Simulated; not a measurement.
# H4I6O2K2, a composed functional: a self-consistent calculation at fixed positions

Program: an electronic-structure code (development build), plane waves with its own PAW datasets. The cell is strained, with displaced atoms. It was generated, and needn't be a real material.

## Input

Lengths are in Å, energies in eV and positions fractional. Keys for the starting density, mixing and convergence are left out.

```yaml
crystal:
  lattice:
    - [4.651198, -0.039778, 0.060936]
    - [-0.086336, 9.988366, 0.123475]
    - [0.431664, 0.10354, 8.664097]
  atoms:
    - { symbol: H, position: [0.384275, 0.793216, 0.369708] }
    - { symbol: H, position: [0.886015, 0.206971, 0.870802] }
    - { symbol: H, position: [0.372848, 0.649351, 0.336285] }
    - { symbol: H, position: [0.883331, 0.351439, 0.835286] }
    - { symbol: I, position: [0.392144, 0.03143, 0.000937] }
    - { symbol: I, position: [0.888443, 0.967363, 0.502253] }
    - { symbol: O, position: [0.395708, 0.732703, 0.292726] }
    - { symbol: O, position: [0.889618, 0.266501, 0.790892] }
    - { symbol: I, position: [0.92961, 0.454829, 0.404068] }
    - { symbol: I, position: [0.427766, 0.546894, 0.905875] }
    - { symbol: K, position: [0.909427, 0.763866, 0.121463] }
    - { symbol: K, position: [0.401232, 0.235072, 0.621181] }
    - { symbol: I, position: [0.167004, 0.245734, 0.200033] }
    - { symbol: I, position: [0.65939, 0.755726, 0.701653] }
kpoints:
  mp_grid: { grid: [4, 2, 2], shift: [0.5, 0.5, 0.5] }
magnetization:
  spin_polarized: false
scf:
  occupations: { method: cold, width: 0.0889 }
  lower_state_search: "off"
hamiltonian:
  pseudopotentials: { kind: paw }
  xc: { exchange: r2scan, correlation: pbe }
basis:
  ecutwfc: 500
```

## Result

- Free energy: -49459.7345 eV per cell, -3532.8382 eV per atom (its zero depends on the PAW datasets)
- Energy extrapolated to zero smearing: -49459.7345 eV per cell
- Valence electrons: 136
- k-points at the start of the run: 8
- Spin: not polarised

Electrons near each atom are the smooth valence density's integral over a sphere (radii in Å: H 0.66, I 1.40, O 0.95, K 1.40). The spheres may overlap, only waves up to 11 Å⁻¹ are summed, and the values aren't ionic charges.

| Atom | Electrons |
|---|---|
| H 1 | 1.21 |
| H 2 | 1.24 |
| H 3 | 1.22 |
| H 4 | 1.12 |
| I 5 | 15.07 |
| I 6 | 15.10 |
| O 7 | 6.14 |
| O 8 | 6.12 |
| I 9 | 15.07 |
| I 10 | 15.10 |
| K 11 | 7.81 |
| K 12 | 7.81 |
| I 13 | 14.97 |
| I 14 | 15.02 |

Long-wave Fourier components of the smooth valence density, as its integral over the cell times exp(-iG·r), in electrons:

| h k l | d, Å | Re | Im |
|---|---|---|---|
| 0 1 0 | 9.985 | 1.36 | 0.29 |
| 0 0 1 | 8.656 | 0.18 | 0.04 |
| 0 1 1 | 6.623 | -9.72 | -1.26 |
| 0 1 -1 | 6.461 | 9.43 | -2.19 |
| 0 2 0 | 4.992 | -4.96 | 0.05 |
| 1 0 0 | 4.642 | -0.58 | -0.39 |
| 0 2 1 | 4.372 | 5.14 | -20.1 |
| 0 0 2 | 4.328 | 4.98 | 3.50 |
| 0 2 -1 | 4.279 | -5.18 | -19.6 |
| 1 -1 0 | 4.239 | 20.4 | 15.5 |
| 1 0 1 | 4.203 | -41.1 | -46.9 |
| 1 1 0 | 4.180 | -20.9 | -14.7 |
| 0 1 2 | 4.008 | 15.9 | -24.9 |
| 1 0 -1 | 3.987 | -6.22 | -1.09 |

This state isn't known to be the ground state.
